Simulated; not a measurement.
# TlBiS2, a composed functional: a self-consistent calculation at fixed positions

Program: an electronic-structure code (development build), plane waves with its own PAW datasets. The cell is strained, with displaced atoms. It was generated, and needn't be a real material.

## Input

Lengths are in Å, energies in eV and positions fractional. Keys for the starting density, mixing and convergence are left out.

```yaml
crystal:
  lattice:
    - [2.115017, 3.66009, 0.00057]
    - [-2.11415, 3.65959, 0.00201]
    - [-0.002847, -2.437248, 7.505952]
  atoms:
    - { symbol: Tl, position: [0.509247, 0.504159, 0.517665] }
    - { symbol: Bi, position: [0.0627, 0.025283, 0.998714] }
    - { symbol: S, position: [0.309152, 0.214532, 0.79112] }
    - { symbol: S, position: [0.719528, 0.662472, 0.207517] }
kpoints:
  mp_grid: { grid: [5, 5, 3], shift: [0.0, 0.0, 0.5] }
magnetization:
  spin_polarized: false
scf:
  occupations: { method: fermi_dirac, width: 0.0911 }
  lower_state_search: "off"
hamiltonian:
  pseudopotentials: { kind: paw }
  xc: { exchange: { slater: 0.22, pbe: 0.78 }, correlation: pbe }
basis:
  ecutwfc: 420
```

## Result

- Free energy: -25447.9454 eV per cell, -6361.9864 eV per atom (its zero depends on the PAW datasets)
- Energy extrapolated to zero smearing: -25447.9452 eV per cell
- Valence electrons: 40
- k-points at the start of the run: 38
- Spin: not polarised

Electrons near each atom are the smooth valence density's integral over a sphere (radii in Å: Tl 1.40, Bi 1.40, S 1.32). The spheres may overlap, only waves up to 11 Å⁻¹ are summed, and the values aren't ionic charges.

| Atom | Electrons |
|---|---|
| Tl 1 | 11.14 |
| Bi 2 | 12.66 |
| S 3 | 5.21 |
| S 4 | 5.21 |

Long-wave Fourier components of the smooth valence density, as its integral over the cell times exp(-iG·r), in electrons:

| h k l | d, Å | Re | Im |
|---|---|---|---|
| 0 0 1 | 7.507 | 4.52 | 1.38 |
| 0 0 2 | 3.753 | 11.5 | -1.74 |
| 1 0 0 | 3.615 | -1.53 | -2.88 |
| 0 1 0 | 3.615 | -0.10 | -1.64 |
| 1 1 -1 | 3.612 | 0.82 | -4.71 |
| 1 0 -1 | 3.483 | 9.66 | -2.48 |
| 1 1 0 | 3.481 | 9.96 | -7.08 |
| 0 1 -1 | 3.481 | 10.7 | -3.25 |
| 0 1 1 | 3.071 | 19.6 | -0.19 |
| 1 0 1 | 3.070 | 19.1 | -4.57 |
| 1 1 -2 | 3.067 | 19.0 | -1.74 |
| 1 0 -2 | 2.842 | -0.81 | -3.91 |
| 1 1 1 | 2.841 | -2.95 | -3.52 |
| 0 1 -2 | 2.840 | -0.67 | -3.21 |

This state isn't known to be the ground state.
